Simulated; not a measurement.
# Bi2, PBE: a self-consistent calculation at fixed positions

Program: an electronic-structure code (development build), plane waves with its own PAW datasets. The system is an isolated atom, molecule or cluster in a periodic box.

## Input

Lengths are in Å, energies in eV and positions fractional. Keys for the starting density, mixing and convergence are left out.

```yaml
crystal:
  lattice:
    - [10.452695, 0.0, 0.0]
    - [0.0, 7.259449, 0.0]
    - [0.0, 0.0, 7.528516]
  atoms:
    - { symbol: Bi, position: [0.146942, 0.446891, 0.36546] }
    - { symbol: Bi, position: [0.219804, 0.221121, 0.598036] }
kpoints:
  mp_grid: { grid: [1, 1, 1], shift: [0.0, 0.0, 0.0] }
magnetization:
  spin_polarized: false
scf:
  occupations: { method: fermi_dirac }
  lower_state_search: "off"
hamiltonian:
  pseudopotentials: { kind: paw }
  xc: pbe
basis:
  ecutwfc: 420
```

## Result

- Free energy: -24790.6104 eV per cell, -12395.3052 eV per atom (its zero depends on the PAW datasets)
- Energy extrapolated to zero smearing: -24790.6103 eV per cell
- Valence electrons: 30
- k-points at the start of the run: 1
- Spin: not polarised

Electrons near each atom are the smooth valence density's integral over a sphere (radii in Å: Bi 1.40). The spheres may overlap, only waves up to 11 Å⁻¹ are summed, and the values aren't ionic charges.

| Atom | Electrons |
|---|---|
| Bi 1 | 12.90 |
| Bi 2 | 12.90 |

Long-wave Fourier components of the smooth valence density, as its integral over the cell times exp(-iG·r), in electrons:

| h k l | d, Å | Re | Im |
|---|---|---|---|
| 1 0 0 | 10.453 | 11.1 | -25.0 |
| 0 0 1 | 7.529 | -19.7 | -2.27 |
| 0 1 0 | 7.259 | -10.1 | -17.3 |
| 1 0 1 | 6.109 | -7.35 | 12.5 |
| 1 0 -1 | 6.109 | -6.58 | 21.0 |
| 1 1 0 | 5.963 | -21.9 | 2.40 |
| 1 -1 0 | 5.963 | 8.64 | 12.0 |
| 2 0 0 | 5.226 | -14.2 | -15.7 |
| 0 1 1 | 5.226 | 9.48 | 21.6 |
| 0 1 -1 | 5.226 | 1.97 | 2.64 |
| 1 1 1 | 4.674 | 21.7 | 0.12 |
| 1 1 -1 | 4.674 | 7.74 | -1.76 |
| 1 -1 1 | 4.674 | 0.93 | 1.66 |
| 1 -1 -1 | 4.674 | -14.8 | -16.2 |

This state isn't known to be the ground state.
